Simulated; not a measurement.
# MoHC2O2, r2SCAN: a self-consistent calculation at fixed positions

Program: an electronic-structure code (development build), plane waves with its own PAW datasets. The system is an isolated atom, molecule or cluster in a periodic box.

## Input

Lengths are in Å, energies in eV and positions fractional. Keys for the starting density, mixing and convergence are left out.

```yaml
crystal:
  lattice:
    - [13.284302, 0.0, 0.0]
    - [0.0, 9.590259, 0.0]
    - [0.0, 0.0, 11.038563]
  atoms:
    - { symbol: Mo, position: [0.50147754, 0.57614236, 0.551156055], spin: 2 }
    - { symbol: H, position: [0.48668376, 0.42385764, 0.631754198] }
    - { symbol: C, position: [0.373404692, 0.569729533, 0.435395947] }
    - { symbol: O, position: [0.305993079, 0.571453911, 0.368245802] }
    - { symbol: C, position: [0.628317192, 0.540481656, 0.440130926] }
    - { symbol: O, position: [0.694006921, 0.53248056, 0.374069826] }
kpoints:
  mp_grid: { grid: [1, 1, 1], shift: [0.0, 0.0, 0.0] }
magnetization:
  spin_polarized: true
scf:
  occupations: { method: fermi_dirac }
hamiltonian:
  pseudopotentials: { kind: paw }
  xc: r2scan
basis:
  ecutwfc: 500
```

## Result

- Free energy: -6616.9150 eV per cell, -1102.8192 eV per atom (its zero depends on the PAW datasets)
- Energy extrapolated to zero smearing: -6616.9128 eV per cell
- Valence electrons: 35
- k-points at the start of the run: 1
- Spin: collinear
- Total spin moment of the cell: about 1.0 μB

Electrons near each atom are the smooth valence density's integral over a sphere (radii in Å: Mo 1.40, H 0.66, C 1.06, O 0.95). The spheres may overlap, only waves up to 11 Å⁻¹ are summed, and the values aren't ionic charges. The spin moments are the program's own, from other spheres that don't overlap.

| Atom | Electrons | Spin moment, μB |
|---|---|---|
| Mo 1 | 12.64 | 0.34 |
| H 2 | 0.68 | 0.00 |
| C 3 | 4.73 | -0.01 |
| O 4 | 5.97 | 0.01 |
| C 5 | 4.87 | 0.00 |
| O 6 | 6.02 | 0.01 |

Long-wave Fourier components of the smooth valence density, as its integral over the cell times exp(-iG·r), in electrons:

| h k l | d, Å | Re | Im |
|---|---|---|---|
| 1 0 0 | 13.284 | -23.8 | 0.04 |
| 0 0 1 | 11.039 | -28.4 | -6.67 |
| 0 1 0 | 9.590 | -30.5 | 11.5 |
| 1 0 1 | 8.490 | 20.1 | -0.09 |
| 1 0 -1 | 8.490 | 20.4 | -0.39 |
| 1 1 0 | 7.776 | 22.1 | -8.70 |
| 1 -1 0 | 7.776 | 18.9 | 7.45 |
| 0 1 1 | 7.240 | 27.0 | -3.37 |
| 0 1 -1 | 7.240 | 22.4 | -16.0 |
| 2 0 0 | 6.642 | 4.23 | -0.02 |
| 1 1 1 | 6.357 | -19.0 | 6.23 |
| 1 1 -1 | 6.357 | -18.0 | 9.35 |
| 1 -1 1 | 6.357 | -16.3 | -5.73 |
| 1 -1 -1 | 6.357 | -16.3 | -7.26 |

This state isn't known to be the ground state.
